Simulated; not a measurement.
# Co2VGa, r2SCAN: a self-consistent calculation at fixed positions

Program: an electronic-structure code (development build), plane waves with its own PAW datasets. The cell matches entry 1524871 of the Crystallography Open Database, at 0.996 times its volume per atom.

## Input

Lengths are in Å, energies in eV and positions fractional. Keys for the starting density, mixing and convergence are left out.

```yaml
crystal:
  lattice:
    - [0.0, 2.88740728, 2.88740728]
    - [2.88740728, 0.0, 2.88740728]
    - [2.88740728, 2.88740728, 0.0]
  atoms:
    - { symbol: Co, position: [0.25, 0.25, 0.25], spin: 3.0 }
    - { symbol: Co, position: [0.75, 0.75, 0.75], spin: -3.0 }
    - { symbol: V, position: [0.5, 0.5, 0.5], spin: 2.0 }
    - { symbol: Ga, position: [0.0, 0.0, 0.0] }
kpoints:
  mp_grid: { grid: [5, 5, 5], shift: [0.0, 0.0, 0.0] }
magnetization:
  spin_polarized: true
scf:
  occupations: { method: fermi_dirac }
hamiltonian:
  pseudopotentials: { kind: paw }
  xc: r2scan
basis:
  ecutwfc: 500
```

## Result

- Free energy: -16971.7304 eV per cell, -4242.9326 eV per atom (its zero depends on the PAW datasets)
- Energy extrapolated to zero smearing: -16971.7163 eV per cell
- Valence electrons: 60
- k-points at the start of the run: 10
- Spin: collinear
- Total spin moment of the cell: about -2.0 μB

Electrons near each atom are the smooth valence density's integral over a sphere (radii in Å: Co 1.39, V 1.40, Ga 1.40). The spheres may overlap, only waves up to 11 Å⁻¹ are summed, and the values aren't ionic charges. The spin moments are the program's own, from other spheres that don't overlap.

| Atom | Electrons | Spin moment, μB |
|---|---|---|
| Co 1 | 16.89 | -1.16 |
| Co 2 | 16.89 | -1.16 |
| V 3 | 12.30 | 0.06 |
| Ga 4 | 12.49 | 0.01 |

Long-wave Fourier components of the smooth valence density, as its integral over the cell times exp(-iG·r), in electrons:

| h k l | d, Å | Re | Im |
|---|---|---|---|
| 0 0 1 | 3.334 | 0.69 | 0.00 |
| 0 1 0 | 3.334 | 0.69 | 0.00 |
| 1 0 0 | 3.334 | 0.69 | 0.00 |
| 1 1 1 | 3.334 | 0.69 | 0.00 |
| 0 1 1 | 2.887 | -7.77 | 0.00 |
| 1 0 1 | 2.887 | -7.77 | 0.00 |
| 1 1 0 | 2.887 | -7.77 | 0.00 |
| 0 1 -1 | 2.042 | 32.2 | 0.00 |
| 1 0 -1 | 2.042 | 32.2 | 0.00 |
| 1 1 2 | 2.042 | 32.2 | 0.00 |
| 1 2 1 | 2.042 | 32.2 | 0.00 |
| 1 -1 0 | 2.042 | 32.2 | 0.00 |
| 2 1 1 | 2.042 | 32.2 | 0.00 |
| 0 1 2 | 1.741 | 1.48 | 0.00 |

This state isn't known to be the ground state.
